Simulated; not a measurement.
# CrGe7O16, PBE: a self-consistent calculation at fixed positions

Program: an electronic-structure code (development build), plane waves with its own PAW datasets. The cell is a crystal's, with a point defect. It was generated, and needn't be a real material.

## Input

Lengths are in Å, energies in eV and positions fractional. Keys for the starting density, mixing and convergence are left out.

```yaml
crystal:
  lattice:
    - [4.36775219, 4.36775219, 0.0]
    - [-4.36775219, 4.36775219, 0.0]
    - [0.0, 0.0, 5.7654329]
  atoms:
    - { symbol: Cr, position: [0.0, 0.0, 0.0], spin: 2.0 }
    - { symbol: Ge, position: [0.0, 0.0, 0.5] }
    - { symbol: Ge, position: [0.5, 0.5, 0.0] }
    - { symbol: Ge, position: [0.5, 0.5, 0.5] }
    - { symbol: Ge, position: [0.5, 0.0, 0.25] }
    - { symbol: Ge, position: [0.5, 0.0, 0.75] }
    - { symbol: Ge, position: [0.0, 0.5, 0.25] }
    - { symbol: Ge, position: [0.0, 0.5, 0.75] }
    - { symbol: O, position: [0.320624876, 0.0, 0.0] }
    - { symbol: O, position: [0.304, 0.0, 0.5] }
    - { symbol: O, position: [0.804, 0.5, 0.0] }
    - { symbol: O, position: [0.804, 0.5, 0.5] }
    - { symbol: O, position: [0.679375124, 0.0, 0.0] }
    - { symbol: O, position: [0.696, 0.0, 0.5] }
    - { symbol: O, position: [0.196, 0.5, 0.0] }
    - { symbol: O, position: [0.196, 0.5, 0.5] }
    - { symbol: O, position: [0.5, 0.696, 0.25] }
    - { symbol: O, position: [0.5, 0.696, 0.75] }
    - { symbol: O, position: [0.0, 0.206692669, 0.263638608] }
    - { symbol: O, position: [0.0, 0.206692669, 0.736361392] }
    - { symbol: O, position: [0.5, 0.304, 0.25] }
    - { symbol: O, position: [0.5, 0.304, 0.75] }
    - { symbol: O, position: [0.0, 0.793307331, 0.263638608] }
    - { symbol: O, position: [0.0, 0.793307331, 0.736361392] }
kpoints:
  mp_grid: { grid: [3, 3, 3], shift: [0.0, 0.0, 0.0] }
magnetization:
  spin_polarized: true
scf:
  occupations: { method: gaussian, width: 0.0247 }
hamiltonian:
  pseudopotentials: { kind: paw }
  xc: pbe
basis:
  ecutwfc: 420
```

## Result

- Free energy: -42519.0757 eV per cell, -1771.6282 eV per atom (its zero depends on the PAW datasets)
- Energy extrapolated to zero smearing: -42519.0757 eV per cell
- Valence electrons: 208
- k-points at the start of the run: 8
- Spin: collinear

Electrons near each atom are the smooth valence density's integral over a sphere (radii in Å: Cr 1.40, Ge 1.40, O 0.95). The spheres may overlap, only waves up to 11 Å⁻¹ are summed, and the values aren't ionic charges. The spin moments are the program's own, from other spheres that don't overlap.

| Atom | Electrons | Spin moment, μB |
|---|---|---|
| Cr 1 | 13.99 | 1.79 |
| Ge 2 | 14.69 | 0.01 |
| Ge 3 | 14.55 | 0.00 |
| Ge 4 | 14.59 | 0.00 |
| Ge 5 | 14.85 | 0.00 |
| Ge 6 | 14.85 | 0.00 |
| Ge 7 | 14.85 | 0.00 |
| Ge 8 | 14.85 | 0.00 |
| O 9 | 5.85 | -0.04 |
| O 10 | 5.85 | 0.00 |
| O 11 | 5.85 | 0.00 |
| O 12 | 5.85 | -0.01 |
| O 13 | 5.85 | -0.04 |
| O 14 | 5.85 | 0.00 |
| O 15 | 5.85 | 0.00 |
| O 16 | 5.85 | -0.01 |
| O 17 | 5.85 | 0.00 |
| O 18 | 5.85 | 0.00 |
| O 19 | 5.82 | -0.01 |
| O 20 | 5.82 | -0.01 |
| O 21 | 5.85 | 0.00 |
| O 22 | 5.85 | 0.00 |
| O 23 | 5.82 | -0.01 |
| O 24 | 5.82 | -0.01 |

Long-wave Fourier components of the smooth valence density, as its integral over the cell times exp(-iG·r), in electrons:

| h k l | d, Å | Re | Im |
|---|---|---|---|
| 0 1 0 | 6.177 | -1.54 | 0.00 |
| 1 0 0 | 6.177 | -1.11 | 0.00 |
| 0 0 1 | 5.765 | -1.99 | 0.00 |
| 1 1 0 | 4.368 | -2.46 | 0.00 |
| 1 -1 0 | 4.368 | -2.46 | 0.00 |
| 0 1 1 | 4.215 | -0.58 | 0.00 |
| 0 1 -1 | 4.215 | -0.58 | 0.00 |
| 1 0 1 | 4.215 | -2.89 | 0.00 |
| 1 0 -1 | 4.215 | -2.89 | 0.00 |
| 1 1 1 | 3.482 | -1.55 | 0.00 |
| 1 1 -1 | 3.482 | -1.55 | 0.00 |
| 1 -1 1 | 3.482 | -1.55 | 0.00 |
| 1 -1 -1 | 3.482 | -1.55 | 0.00 |
| 0 2 0 | 3.088 | 83.0 | 0.00 |

This state isn't known to be the ground state.
